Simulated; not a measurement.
# BaHo2NiO5, PBE: a self-consistent calculation at fixed positions

Program: an electronic-structure code (development build), plane waves with its own PAW datasets. The cell is strained, with displaced atoms. It was generated, and needn't be a real material.

## Input

Lengths are in Å, energies in eV and positions fractional. Keys for the starting density, mixing and convergence are left out.

```yaml
crystal:
  lattice:
    - [0.00871, 5.75743, 0.021801]
    - [3.758097, 0.005694, -0.008609]
    - [1.896376, 2.860085, -5.674435]
  atoms:
    - { symbol: Ba, position: [0.00274, 0.001629, 0.002101] }
    - { symbol: Ho, position: [0.703253, 0.212986, 0.59018] }
    - { symbol: Ho, position: [0.275854, 0.78942, 0.413384] }
    - { symbol: Ni, position: [0.489578, 0.490902, 0.003924] }
    - { symbol: O, position: [0.1046, 0.314317, 0.300926] }
    - { symbol: O, position: [0.592765, 0.355358, 0.29518] }
    - { symbol: O, position: [0.893577, 0.633689, 0.708225] }
    - { symbol: O, position: [0.402218, 0.65346, 0.703874] }
    - { symbol: O, position: [0.488475, 0.005812, 0.996409] }
kpoints:
  mp_grid: { grid: [4, 5, 3], shift: [0.5, 0.5, 0.5] }
magnetization:
  spin_polarized: false
scf:
  occupations: { method: fermi_dirac }
  lower_state_search: "off"
hamiltonian:
  pseudopotentials: { kind: paw }
  xc: pbe
basis:
  ecutwfc: 420
```

## Result

- Free energy: -37269.8036 eV per cell, -4141.0893 eV per atom (its zero depends on the PAW datasets)
- Energy extrapolated to zero smearing: -37269.1029 eV per cell
- Valence electrons: 100
- k-points at the start of the run: 30
- Spin: not polarised

Electrons near each atom are the smooth valence density's integral over a sphere (radii in Å: Ba 1.40, Ho 1.40, Ni 1.38, O 0.95). The spheres may overlap, only waves up to 11 Å⁻¹ are summed, and the values aren't ionic charges.

| Atom | Electrons |
|---|---|
| Ba 1 | 7.38 |
| Ho 2 | 19.10 |
| Ho 3 | 19.13 |
| Ni 4 | 18.03 |
| O 5 | 5.66 |
| O 6 | 5.62 |
| O 7 | 5.64 |
| O 8 | 5.63 |
| O 9 | 5.75 |

Long-wave Fourier components of the smooth valence density, as its integral over the cell times exp(-iG·r), in electrons:

| h k l | d, Å | Re | Im |
|---|---|---|---|
| 0 0 1 | 5.681 | -8.03 | 0.06 |
| 1 0 0 | 5.151 | -23.3 | -2.18 |
| 1 0 1 | 5.120 | -26.6 | -1.61 |
| 0 1 1 | 3.573 | -8.16 | -1.55 |
| 0 1 0 | 3.563 | -9.04 | -1.82 |
| 1 0 -1 | 3.175 | 5.73 | 0.10 |
| 1 0 2 | 3.153 | 7.67 | 0.23 |
| 1 1 1 | 3.151 | -15.2 | -0.47 |
| 1 -1 0 | 3.143 | -13.9 | -2.58 |
| 2 0 1 | 2.879 | 29.0 | 4.99 |
| 0 0 2 | 2.840 | 17.5 | -0.42 |
| 1 -1 -1 | 2.759 | 33.2 | 3.33 |
| 1 1 0 | 2.756 | 34.4 | 1.22 |
| 1 1 2 | 2.755 | 32.0 | 2.17 |

This state isn't known to be the ground state.
